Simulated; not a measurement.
# MnBi2Te4As, PBE: a self-consistent calculation at fixed positions

Program: an electronic-structure code (development build), plane waves with its own PAW datasets. The cell is a crystal's, with a point defect. It was generated, and needn't be a real material.

## Input

Lengths are in Å, energies in eV and positions fractional. Keys for the starting density, mixing and convergence are left out.

```yaml
crystal:
  lattice:
    - [2.184209, 3.869907, -0.003997]
    - [-2.238173, 3.901063, -0.108623]
    - [0.347214, -2.794925, 14.364025]
  atoms:
    - { symbol: Mn, position: [0.955531, 0.014445, 0.996384] }
    - { symbol: Bi, position: [0.394104, 0.434704, 0.267752] }
    - { symbol: Bi, position: [0.548861, 0.605949, 0.722227] }
    - { symbol: Te, position: [0.137134, 0.124691, 0.39866] }
    - { symbol: Te, position: [0.866665, 0.893453, 0.605133] }
    - { symbol: Te, position: [0.319362, 0.280177, 0.883427] }
    - { symbol: Te, position: [0.706412, 0.691037, 0.117154] }
    - { symbol: As, position: [0.540139, 0.411696, 0.505042] }
kpoints:
  mp_grid: { grid: [5, 5, 2], shift: [0.0, 0.0, 0.0] }
magnetization:
  spin_polarized: false
scf:
  occupations: { method: fermi_dirac }
  lower_state_search: "off"
hamiltonian:
  pseudopotentials: { kind: paw }
  xc: pbe
basis:
  ecutwfc: 420
```

## Result

- Free energy: -61464.3507 eV per cell, -7683.0438 eV per atom (its zero depends on the PAW datasets)
- Energy extrapolated to zero smearing: -61464.1333 eV per cell
- Valence electrons: 124
- k-points at the start of the run: 26
- Spin: not polarised

Electrons near each atom are the smooth valence density's integral over a sphere (radii in Å: Mn 1.40, Bi 1.40, Te 1.40, As 1.40). The spheres may overlap, only waves up to 11 Å⁻¹ are summed, and the values aren't ionic charges.

| Atom | Electrons |
|---|---|
| Mn 1 | 13.86 |
| Bi 2 | 12.67 |
| Bi 3 | 12.73 |
| Te 4 | 14.04 |
| Te 5 | 14.11 |
| Te 6 | 13.98 |
| Te 7 | 13.97 |
| As 8 | 13.94 |

Long-wave Fourier components of the smooth valence density, as its integral over the cell times exp(-iG·r), in electrons:

| h k l | d, Å | Re | Im |
|---|---|---|---|
| 0 0 1 | 14.310 | -5.74 | 0.93 |
| 0 0 2 | 7.155 | 13.2 | -2.00 |
| 0 0 3 | 4.770 | 3.83 | 2.70 |
| 1 1 -1 | 3.878 | -8.18 | -3.00 |
| 0 1 -1 | 3.838 | 9.99 | 1.46 |
| 0 1 0 | 3.828 | -4.17 | -6.49 |
| 1 0 0 | 3.813 | -9.77 | 3.52 |
| 1 1 0 | 3.803 | 14.4 | 5.96 |
| 1 0 -1 | 3.744 | 12.3 | 3.74 |
| 1 1 -2 | 3.686 | 7.11 | 6.84 |
| 1 0 1 | 3.628 | 2.30 | -1.18 |
| 0 1 -2 | 3.596 | -16.0 | -12.1 |
| 0 0 4 | 3.578 | -1.59 | 2.63 |
| 0 1 1 | 3.573 | 1.93 | 7.70 |

This state isn't known to be the ground state.
